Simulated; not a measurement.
# B6As, BLYP: a self-consistent calculation at fixed positions

Program: an electronic-structure code (development build), plane waves with its own PAW datasets. The cell is a known structure type with other elements put in, at an estimated volume. It was generated, and needn't be a real material.

## Input

Lengths are in Å, energies in eV and positions fractional. Keys for the starting density, mixing and convergence are left out.

```yaml
crystal:
  lattice:
    - [3.944176, 0.0, 0.0]
    - [0.0, 3.944176, 0.0]
    - [0.0, 0.0, 3.944176]
  atoms:
    - { symbol: B, position: [0.197, 0.5, 0.5] }
    - { symbol: B, position: [0.5, 0.197, 0.5] }
    - { symbol: B, position: [0.803, 0.5, 0.5] }
    - { symbol: B, position: [0.5, 0.803, 0.5] }
    - { symbol: B, position: [0.5, 0.5, 0.197] }
    - { symbol: B, position: [0.5, 0.5, 0.803] }
    - { symbol: As, position: [0.0, 0.0, 0.0] }
kpoints:
  mp_grid: { grid: [5, 5, 5], shift: [0.5, 0.5, 0.5] }
magnetization:
  spin_polarized: false
scf:
  occupations: { method: fermi_dirac }
  lower_state_search: "off"
hamiltonian:
  pseudopotentials: { kind: paw }
  xc: blyp
basis:
  ecutwfc: 420
```

## Result

- Free energy: -5799.6946 eV per cell, -828.5278 eV per atom (its zero depends on the PAW datasets)
- Energy extrapolated to zero smearing: -5799.6558 eV per cell
- Valence electrons: 33
- k-points at the start of the run: 10
- Spin: not polarised

Electrons near each atom are the smooth valence density's integral over a sphere (radii in Å: B 1.15, As 1.40). The spheres may overlap, only waves up to 11 Å⁻¹ are summed, and the values aren't ionic charges.

| Atom | Electrons |
|---|---|
| B 1 | 3.90 |
| B 2 | 3.90 |
| B 3 | 3.90 |
| B 4 | 3.90 |
| B 5 | 3.90 |
| B 6 | 3.90 |
| As 7 | 13.54 |

Long-wave Fourier components of the smooth valence density, as its integral over the cell times exp(-iG·r), in electrons:

| h k l | d, Å | Re | Im |
|---|---|---|---|
| 0 0 1 | 3.944 | 4.87 | 0.00 |
| 0 1 0 | 3.944 | 4.87 | 0.00 |
| 1 0 0 | 3.944 | 4.87 | 0.00 |
| 0 1 1 | 2.789 | 10.4 | 0.00 |
| 0 1 -1 | 2.789 | 10.4 | 0.00 |
| 1 0 1 | 2.789 | 10.4 | 0.00 |
| 1 0 -1 | 2.789 | 10.4 | 0.00 |
| 1 1 0 | 2.789 | 10.4 | 0.00 |
| 1 -1 0 | 2.789 | 10.4 | 0.00 |
| 1 1 1 | 2.277 | 9.89 | 0.00 |
| 1 1 -1 | 2.277 | 9.89 | 0.00 |
| 1 -1 1 | 2.277 | 9.89 | 0.00 |
| 1 -1 -1 | 2.277 | 9.89 | 0.00 |
| 0 0 2 | 1.972 | 8.57 | 0.00 |

This state isn't known to be the ground state.
